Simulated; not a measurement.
# Si2LuPt2, LDA: a self-consistent calculation at fixed positions

Program: an electronic-structure code (development build), plane waves with its own PAW datasets. The cell is a slab in vacuum. It was generated, and needn't be a real material.

## Input

Lengths are in Å, energies in eV and positions fractional. Keys for the starting density, mixing and convergence are left out.

```yaml
crystal:
  lattice:
    - [5.884807, 0.0, 0.0]
    - [-2.606498, 5.241463, 0.0]
    - [0.0, 0.0, 18.60698234]
  atoms:
    - { symbol: Si, position: [0.713096, 0.99557, 0.53883911] }
    - { symbol: Si, position: [0.974658, 0.719873, 0.54318224] }
    - { symbol: Lu, position: [0.335896, 0.341379, 0.54003907] }
    - { symbol: Pt, position: [0.345913, 0.857693, 0.45916946] }
    - { symbol: Pt, position: [0.845611, 0.390762, 0.45681776] }
kpoints:
  mp_grid: { grid: [4, 4, 1], shift: [0.0, 0.0, 0.0] }
magnetization:
  spin_polarized: false
scf:
  occupations: { method: fermi_dirac, width: 0.0741 }
  lower_state_search: "off"
hamiltonian:
  pseudopotentials: { kind: paw }
  xc: lda
efield:
  axis: 3
  dipole_correction: true
  amplitude: -0.002
basis:
  ecutwfc: 420
```

## Result

- Free energy: -40196.1565 eV per cell, -8039.2313 eV per atom (its zero depends on the PAW datasets)
- Energy extrapolated to zero smearing: -40196.1177 eV per cell
- Valence electrons: 69
- k-points at the start of the run: 10
- Spin: not polarised

Electrons near each atom are the smooth valence density's integral over a sphere (radii in Å: Si 1.40, Lu 1.40, Pt 1.40). The spheres may overlap, only waves up to 11 Å⁻¹ are summed, and the values aren't ionic charges.

| Atom | Electrons |
|---|---|
| Si 1 | 3.07 |
| Si 2 | 3.19 |
| Lu 3 | 22.54 |
| Pt 4 | 16.83 |
| Pt 5 | 16.83 |

Long-wave Fourier components of the smooth valence density, as its integral over the cell times exp(-iG·r), in electrons:

| h k l | d, Å | Re | Im |
|---|---|---|---|
| 0 0 1 | 18.607 | -65.6 | -1.21 |
| 0 0 2 | 9.303 | 56.2 | 2.34 |
| 0 0 3 | 6.202 | -42.8 | -3.22 |
| 1 0 0 | 5.269 | -8.95 | -15.2 |
| 0 1 0 | 5.242 | -11.6 | -13.0 |
| 1 0 1 | 5.070 | 12.6 | 12.5 |
| 1 0 -1 | 5.070 | 4.80 | 17.0 |
| 0 1 1 | 5.045 | 15.2 | 10.9 |
| 0 1 -1 | 5.045 | 7.08 | 14.1 |
| 1 -1 0 | 4.989 | -8.67 | -4.61 |
| 1 -1 1 | 4.819 | 6.63 | 16.7 |
| 1 -1 -1 | 4.819 | 9.56 | -8.01 |
| 0 0 4 | 4.652 | 27.9 | 3.62 |
| 1 0 2 | 4.585 | -15.4 | -9.07 |

This state isn't known to be the ground state.
